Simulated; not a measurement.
# Rh3FeB, r2SCAN: a self-consistent calculation at fixed positions

Program: an electronic-structure code (development build), plane waves with its own PAW datasets. The cell is a crystal's, with a point defect. It was generated, and needn't be a real material.

## Input

Lengths are in Å, energies in eV and positions fractional. Keys for the starting density, mixing and convergence are left out.

```yaml
crystal:
  lattice:
    - [3.845882, 0.044553, 0.011859]
    - [0.044553, 3.806472, -0.001828]
    - [0.011859, -0.001828, 3.971662]
  atoms:
    - { symbol: Rh, position: [0.023076, 0.505577, 0.485871] }
    - { symbol: Rh, position: [0.500282, 0.00437, 0.504861] }
    - { symbol: Rh, position: [0.494474, 0.497373, 0.001737] }
    - { symbol: Fe, position: [0.00669, 0.01424, 0.993178] }
    - { symbol: B, position: [0.509841, 0.490764, 0.485801] }
kpoints:
  mp_grid: { grid: [5, 5, 5], shift: [0.0, 0.5, 0.5] }
magnetization:
  spin_polarized: false
scf:
  occupations: { method: fermi_dirac }
  lower_state_search: "off"
hamiltonian:
  pseudopotentials: { kind: paw }
  xc: r2scan
basis:
  ecutwfc: 500
```

## Result

- Free energy: -23885.5540 eV per cell, -4777.1108 eV per atom (its zero depends on the PAW datasets)
- Energy extrapolated to zero smearing: -23885.4010 eV per cell
- Valence electrons: 70
- k-points at the start of the run: 63
- Spin: not polarised

Electrons near each atom are the smooth valence density's integral over a sphere (radii in Å: Rh 1.40, Fe 1.40, B 1.15). The spheres may overlap, only waves up to 11 Å⁻¹ are summed, and the values aren't ionic charges.

| Atom | Electrons |
|---|---|
| Rh 1 | 16.92 |
| Rh 2 | 16.95 |
| Rh 3 | 16.81 |
| Fe 4 | 15.58 |
| B 5 | 4.51 |

Long-wave Fourier components of the smooth valence density, as its integral over the cell times exp(-iG·r), in electrons:

| h k l | d, Å | Re | Im |
|---|---|---|---|
| 0 0 1 | 3.972 | -1.72 | -0.51 |
| 1 0 0 | 3.845 | -1.79 | -2.69 |
| 0 1 0 | 3.806 | -1.66 | -1.38 |
| 1 0 1 | 2.771 | 2.15 | 0.07 |
| 1 0 -1 | 2.754 | 2.36 | 1.02 |
| 0 1 -1 | 2.749 | 1.97 | -3.00 |
| 0 1 1 | 2.746 | 2.12 | 0.75 |
| 1 1 0 | 2.737 | 2.20 | 1.16 |
| 1 -1 0 | 2.674 | 2.19 | 1.35 |
| 1 1 1 | 2.257 | 32.1 | -1.82 |
| 1 1 -1 | 2.250 | 31.7 | -3.15 |
| 1 -1 1 | 2.223 | 31.6 | 0.69 |
| 1 -1 -1 | 2.213 | 31.4 | -0.66 |
| 0 0 2 | 1.986 | 28.4 | 1.43 |

This state isn't known to be the ground state.
